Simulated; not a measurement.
# Co2Ta4, r2SCAN: a self-consistent calculation at fixed positions

Program: an electronic-structure code (development build), plane waves with its own PAW datasets. The cell is strained, with displaced atoms. It was generated, and needn't be a real material.

## Input

Lengths are in Å, energies in eV and positions fractional. Keys for the starting density, mixing and convergence are left out.

```yaml
crystal:
  lattice:
    - [0.062926, 0.007971, 4.943106]
    - [3.010442, -3.088004, 2.505373]
    - [2.955385, 3.095874, -2.427922]
  atoms:
    - { symbol: Co, position: [0.25306, 0.031719, 0.017231] }
    - { symbol: Co, position: [0.748808, 0.004428, 0.990037] }
    - { symbol: Ta, position: [0.658823, 0.474973, 0.81121] }
    - { symbol: Ta, position: [0.184252, 0.179995, 0.558837] }
    - { symbol: Ta, position: [0.319096, 0.498791, 0.1515] }
    - { symbol: Ta, position: [0.870221, 0.824148, 0.528673] }
kpoints:
  mp_grid: { grid: [5, 4, 4], shift: [0.0, 0.0, 0.5] }
magnetization:
  spin_polarized: false
scf:
  occupations: { method: fermi_dirac, width: 0.0123 }
  lower_state_search: "off"
hamiltonian:
  pseudopotentials: { kind: paw }
  xc: r2scan
basis:
  ecutwfc: 500
```

## Result

- Free energy: -50040.5647 eV per cell, -8340.0941 eV per atom (its zero depends on the PAW datasets)
- Energy extrapolated to zero smearing: -50040.5631 eV per cell
- Valence electrons: 86
- k-points at the start of the run: 40
- Spin: not polarised

Electrons near each atom are the smooth valence density's integral over a sphere (radii in Å: Co 1.39, Ta 1.40). The spheres may overlap, only waves up to 11 Å⁻¹ are summed, and the values aren't ionic charges.

| Atom | Electrons |
|---|---|
| Co 1 | 17.54 |
| Co 2 | 17.54 |
| Ta 3 | 11.37 |
| Ta 4 | 11.44 |
| Ta 5 | 11.41 |
| Ta 6 | 11.35 |

Long-wave Fourier components of the smooth valence density, as its integral over the cell times exp(-iG·r), in electrons:

| h k l | d, Å | Re | Im |
|---|---|---|---|
| 0 0 1 | 4.301 | 20.3 | 5.36 |
| 0 1 0 | 4.290 | 18.7 | -4.91 |
| 1 0 0 | 3.868 | 0.68 | -2.18 |
| 1 1 -1 | 3.857 | -1.19 | 0.42 |
| 1 1 0 | 3.854 | -2.10 | 3.33 |
| 1 0 -1 | 3.758 | 0.53 | -1.48 |
| 0 1 -1 | 3.096 | 11.3 | -3.95 |
| 0 1 1 | 2.982 | 14.9 | -3.15 |
| 2 1 -1 | 2.471 | -2.64 | 2.58 |
| 1 0 1 | 2.418 | -15.8 | 0.27 |
| 1 2 -1 | 2.409 | 11.3 | 1.67 |
| 1 -1 0 | 2.390 | 14.8 | -1.36 |
| 1 1 -2 | 2.389 | -10.8 | -0.52 |
| 1 1 1 | 2.387 | 10.1 | 0.60 |

This state isn't known to be the ground state.
